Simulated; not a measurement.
# Lu2H6B, PBE with spin-orbit coupling: a self-consistent calculation at fixed positions

Program: an electronic-structure code (development build), plane waves with its own PAW datasets. The cell is a crystal's, with a point defect. It was generated, and needn't be a real material.

## Input

Lengths are in Å, energies in eV and positions fractional. Keys for the starting density, mixing and convergence are left out.

```yaml
crystal:
  lattice:
    - [4.261156, 0.098736, -0.022747]
    - [0.098736, 4.200047, -0.091798]
    - [-0.022747, -0.091798, 4.404618]
  atoms:
    - { symbol: Lu, position: [0.999975, 0.008766, 0.999879] }
    - { symbol: Lu, position: [0.507435, 0.500034, 0.50291] }
    - { symbol: H, position: [0.247834, 0.000159, 0.490675] }
    - { symbol: H, position: [0.492419, 0.75598, 0.003037] }
    - { symbol: H, position: [0.739216, 0.994424, 0.494026] }
    - { symbol: H, position: [0.498325, 0.256416, 0.007119] }
    - { symbol: H, position: [0.998785, 0.500227, 0.740031] }
    - { symbol: H, position: [0.004862, 0.509532, 0.244454] }
    - { symbol: B, position: [0.266267, 0.51273, 0.999197] }
kpoints:
  mp_grid: { grid: [4, 4, 4], shift: [0.5, 0.5, 0.0] }
magnetization:
  noncollinear: true
  spin_orbit: true
scf:
  occupations: { method: fermi_dirac }
hamiltonian:
  pseudopotentials: { kind: paw_fr }
  xc: pbe
basis:
  ecutwfc: 420
```

## Result

- Free energy: -29749.7913 eV per cell, -3305.5324 eV per atom (its zero depends on the PAW datasets)
- Energy extrapolated to zero smearing: -29749.7464 eV per cell
- Valence electrons: 59
- k-points at the start of the run: 32
- Spin: spinor wavefunctions, with every site's spin moment under 0.01 μB

Electrons near each atom are the smooth valence density's integral over a sphere (radii in Å: Lu 1.40, H 0.66, B 1.15). The spheres may overlap, only waves up to 11 Å⁻¹ are summed, and the values aren't ionic charges.

| Atom | Electrons |
|---|---|
| Lu 1 | 22.98 |
| Lu 2 | 23.00 |
| H 3 | 0.64 |
| H 4 | 0.66 |
| H 5 | 0.63 |
| H 6 | 0.67 |
| H 7 | 0.63 |
| H 8 | 0.64 |
| B 9 | 3.15 |

Long-wave Fourier components of the smooth valence density, as its integral over the cell times exp(-iG·r), in electrons:

| h k l | d, Å | Re | Im |
|---|---|---|---|
| 0 0 1 | 4.401 | 1.93 | 0.27 |
| 1 0 0 | 4.258 | -0.25 | -1.18 |
| 0 1 0 | 4.194 | -2.02 | -0.84 |
| 0 1 -1 | 3.103 | 32.0 | -0.45 |
| 1 0 -1 | 3.074 | 33.4 | -2.07 |
| 1 1 0 | 3.059 | 33.7 | -0.33 |
| 1 0 1 | 3.046 | 33.1 | -2.57 |
| 0 1 1 | 2.974 | 31.3 | -1.22 |
| 1 -1 0 | 2.921 | 32.4 | 1.46 |
| 1 1 -1 | 2.557 | 0.26 | 0.66 |
| 1 1 1 | 2.469 | 0.35 | 1.13 |
| 1 -1 1 | 2.460 | 0.00 | 2.80 |
| 1 -1 -1 | 2.408 | 0.06 | 2.14 |
| 0 0 2 | 2.201 | 29.2 | -0.52 |

This state isn't known to be the ground state.
